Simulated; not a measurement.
# S8Al4Cu4, r2SCAN: a self-consistent calculation at fixed positions

Program: an electronic-structure code (development build), plane waves with its own PAW datasets. The cell is a slab in vacuum. It was generated, and needn't be a real material.

## Input

Lengths are in Å, energies in eV and positions fractional. Keys for the starting density, mixing and convergence are left out.

```yaml
crystal:
  lattice:
    - [6.574938, 0.0, 0.0]
    - [2.157121, 4.86669, 0.0]
    - [0.0, 0.0, 25.45047648]
  atoms:
    - { symbol: S, position: [0.918923, 0.265735, 0.37212452] }
    - { symbol: S, position: [0.316663, 0.095048, 0.54756698] }
    - { symbol: S, position: [0.301045, 0.577932, 0.33398196] }
    - { symbol: S, position: [0.729783, 0.372617, 0.50468004] }
    - { symbol: S, position: [0.102239, 0.68661, 0.4617147] }
    - { symbol: S, position: [0.500548, 0.538917, 0.6299609] }
    - { symbol: S, position: [0.483227, 0.02805, 0.41358226] }
    - { symbol: S, position: [0.903243, 0.838756, 0.60214145] }
    - { symbol: Al, position: [0.192717, 0.38189, 0.39094353] }
    - { symbol: Al, position: [0.632969, 0.188243, 0.56898275] }
    - { symbol: Al, position: [0.797622, 0.119569, 0.4404046] }
    - { symbol: Al, position: [0.248428, 0.878116, 0.61954235] }
    - { symbol: Cu, position: [0.39972, 0.79159, 0.48242652] }
    - { symbol: Cu, position: [0.814133, 0.564596, 0.66601804] }
    - { symbol: Cu, position: [0.561024, 0.714174, 0.34824494] }
    - { symbol: Cu, position: [0.041317, 0.469586, 0.53007404] }
kpoints:
  mp_grid: { grid: [3, 4, 1], shift: [0.0, 0.0, 0.0] }
magnetization:
  spin_polarized: false
scf:
  occupations: { method: fermi_dirac, width: 0.0799 }
  lower_state_search: "off"
hamiltonian:
  pseudopotentials: { kind: paw }
  xc: r2scan
efield:
  axis: 3
  dipole_correction: true
basis:
  ecutwfc: 500
```

## Result

- Free energy: -35940.3604 eV per cell, -2246.2725 eV per atom (its zero depends on the PAW datasets)
- Energy extrapolated to zero smearing: -35940.2760 eV per cell
- Valence electrons: 136
- k-points at the start of the run: 7
- Spin: not polarised

Electrons near each atom are the smooth valence density's integral over a sphere (radii in Å: S 1.32, Al 1.40, Cu 1.40). The spheres may overlap, only waves up to 11 Å⁻¹ are summed, and the values aren't ionic charges.

| Atom | Electrons |
|---|---|
| S 1 | 5.49 |
| S 2 | 5.63 |
| S 3 | 5.48 |
| S 4 | 5.71 |
| S 5 | 5.55 |
| S 6 | 5.68 |
| S 7 | 5.58 |
| S 8 | 5.48 |
| Al 9 | 2.87 |
| Al 10 | 2.59 |
| Al 11 | 2.59 |
| Al 12 | 2.60 |
| Cu 13 | 18.70 |
| Cu 14 | 18.21 |
| Cu 15 | 18.47 |
| Cu 16 | 18.83 |

Long-wave Fourier components of the smooth valence density, as its integral over the cell times exp(-iG·r), in electrons:

| h k l | d, Å | Re | Im |
|---|---|---|---|
| 0 0 1 | 25.451 | -106 | -1.47 |
| 0 0 2 | 12.725 | 41.1 | 2.00 |
| 0 0 3 | 8.483 | 7.10 | -0.46 |
| 0 0 4 | 6.363 | -8.04 | -3.67 |
| 1 0 0 | 6.011 | -8.30 | 4.61 |
| 1 0 1 | 5.850 | -8.23 | 24.6 |
| 1 0 -1 | 5.850 | 16.7 | -16.9 |
| 1 0 2 | 5.435 | 16.5 | -47.0 |
| 1 0 -2 | 5.435 | -7.36 | 4.73 |
| 0 0 5 | 5.090 | -23.9 | 8.81 |
| 1 0 3 | 4.905 | -10.6 | 45.2 |
| 1 0 -3 | 4.905 | -11.3 | 16.1 |
| 1 1 0 | 4.868 | -18.3 | -39.3 |
| 0 1 0 | 4.867 | -33.2 | 34.0 |

This state isn't known to be the ground state.
